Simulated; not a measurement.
# GaHSnBa, PBE0: a self-consistent calculation at fixed positions

Program: an electronic-structure code (development build), plane waves with its own PAW datasets. The cell matches entry 4124025 of the Crystallography Open Database, at 1.009 times its volume per atom.

## Input

Lengths are in Å, energies in eV and positions fractional. Keys for the starting density, mixing and convergence are left out.

```yaml
crystal:
  lattice:
    - [4.60508, 0.0, 0.0]
    - [-2.30254, 3.988117, 0.0]
    - [0.0, 0.0, 5.441866]
  atoms:
    - { symbol: Ga, position: [0.6667, 0.3333, 0.5877] }
    - { symbol: H, position: [0.6667, 0.3333, 0.9092] }
    - { symbol: Sn, position: [0.3333, 0.6667, 0.4594] }
    - { symbol: Ba, position: [0.0, 0.0, 0.0] }
kpoints:
  mp_grid: { grid: [3, 3, 2], shift: [0, 0, 0] }
magnetization:
  spin_polarized: false
scf:
  occupations: { method: fermi_dirac }
hamiltonian:
  pseudopotentials: { kind: paw }
  xc: pbe0
basis:
  ecutwfc: 420
```

## Result

The hybrid ran on the mesh above. Its free energy and density were then corrected to a 5×5×4 mesh, by adding the change that a PBE run showed between the two meshes.

- Free energy: -15782.5686 eV per cell, -3945.6422 eV per atom (its zero depends on the PAW datasets)
- Valence electrons: 38
- k-points at the start of the run: 8
- Spin: not polarised

Electrons near each atom are the smooth valence density's integral over a sphere (radii in Å: Ga 1.40, H 0.66, Sn 1.40, Ba 1.40). The spheres may overlap, only waves up to 11 Å⁻¹ are summed, and the values aren't ionic charges.

| Atom | Electrons |
|---|---|
| Ga 1 | 12.03 |
| H 2 | 0.66 |
| Sn 3 | 12.33 |
| Ba 4 | 7.32 |

Long-wave Fourier components of the smooth valence density, as its integral over the cell times exp(-iG·r), in electrons:

| h k l | d, Å | Re | Im |
|---|---|---|---|
| 0 0 1 | 5.442 | -13.4 | 3.53 |
| 0 1 0 | 3.988 | -5.56 | -0.93 |
| 1 0 0 | 3.988 | -5.56 | 0.93 |
| 1 -1 0 | 3.988 | -5.57 | -0.93 |
| 0 1 1 | 3.217 | 18.3 | -2.40 |
| 0 1 -1 | 3.217 | 5.14 | 0.69 |
| 1 0 1 | 3.217 | 5.14 | -0.69 |
| 1 0 -1 | 3.217 | 18.3 | 2.40 |
| 1 -1 1 | 3.217 | 18.3 | -2.40 |
| 1 -1 -1 | 3.217 | 5.15 | 0.69 |
| 0 0 2 | 2.721 | 13.4 | -3.45 |
| 1 1 0 | 2.303 | 16.2 | 0.00 |
| 1 -2 0 | 2.303 | 16.2 | 0.00 |
| 2 -1 0 | 2.303 | 16.2 | 0.00 |

This state isn't known to be the ground state.
